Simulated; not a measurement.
# Ti2Cu4Sb6, PBE: a self-consistent calculation at fixed positions

Program: an electronic-structure code (development build), plane waves with its own PAW datasets. The cell is a known structure type with other elements put in, then strained and with its atoms displaced. It was generated, and needn't be a real material.

## Input

Lengths are in Å, energies in eV and positions fractional. Keys for the starting density, mixing and convergence are left out.

```yaml
crystal:
  lattice:
    - [0.000496, 3.884955, 0.01153]
    - [9.534734, -1.941241, -0.028746]
    - [0.713098, -0.020361, -6.843648]
  atoms:
    - { symbol: Ti, position: [0.347913, 0.709785, 0.04784] }
    - { symbol: Ti, position: [0.637647, 0.293609, 0.943156] }
    - { symbol: Cu, position: [0.278305, 0.576255, 0.429498] }
    - { symbol: Cu, position: [0.716875, 0.422905, 0.56861] }
    - { symbol: Sb, position: [0.257007, 0.494255, 0.794743] }
    - { symbol: Sb, position: [0.75813, 0.498688, 0.209624] }
    - { symbol: Cu, position: [0.047805, 0.085388, 0.843988] }
    - { symbol: Cu, position: [0.949208, 0.912828, 0.149926] }
    - { symbol: Sb, position: [0.424234, 0.834814, 0.361844] }
    - { symbol: Sb, position: [0.581062, 0.164267, 0.633288] }
    - { symbol: Sb, position: [0.078273, 0.173851, 0.173109] }
    - { symbol: Sb, position: [0.917421, 0.83092, 0.822319] }
kpoints:
  mp_grid: { grid: [5, 2, 3], shift: [0.5, 0.5, 0.5] }
magnetization:
  spin_polarized: false
scf:
  occupations: { method: fermi_dirac, width: 0.0483 }
  lower_state_search: "off"
hamiltonian:
  pseudopotentials: { kind: paw }
  xc: pbe
basis:
  ecutwfc: 420
```

## Result

- Free energy: -70406.0008 eV per cell, -5867.1667 eV per atom (its zero depends on the PAW datasets)
- Energy extrapolated to zero smearing: -70405.9775 eV per cell
- Valence electrons: 190
- k-points at the start of the run: 15
- Spin: not polarised

Electrons near each atom are the smooth valence density's integral over a sphere (radii in Å: Ti 1.40, Cu 1.40, Sb 1.40). The spheres may overlap, only waves up to 11 Å⁻¹ are summed, and the values aren't ionic charges.

| Atom | Electrons |
|---|---|
| Ti 1 | 11.01 |
| Ti 2 | 11.06 |
| Cu 3 | 18.81 |
| Cu 4 | 18.84 |
| Sb 5 | 13.28 |
| Sb 6 | 13.26 |
| Cu 7 | 18.91 |
| Cu 8 | 18.90 |
| Sb 9 | 13.26 |
| Sb 10 | 13.26 |
| Sb 11 | 13.27 |
| Sb 12 | 13.30 |

Long-wave Fourier components of the smooth valence density, as its integral over the cell times exp(-iG·r), in electrons:

| h k l | d, Å | Re | Im |
|---|---|---|---|
| 0 1 0 | 9.481 | -7.38 | -0.63 |
| 0 0 1 | 6.842 | 9.84 | 0.59 |
| 0 1 1 | 5.850 | 55.4 | 1.21 |
| 0 1 -1 | 5.288 | 5.77 | -0.33 |
| 0 2 0 | 4.741 | 17.7 | 2.01 |
| 0 2 1 | 4.106 | -8.63 | 1.51 |
| 1 0 0 | 3.807 | 13.6 | 0.27 |
| 1 -1 0 | 3.805 | 11.4 | 0.25 |
| 0 2 -1 | 3.716 | -21.8 | 0.64 |
| 0 0 2 | 3.421 | -9.37 | 0.61 |
| 1 -1 -1 | 3.364 | 25.2 | -1.96 |
| 1 0 1 | 3.348 | 25.9 | -1.60 |
| 0 1 2 | 3.333 | -36.4 | -0.84 |
| 1 1 0 | 3.311 | 52.0 | 1.19 |

This state isn't known to be the ground state.
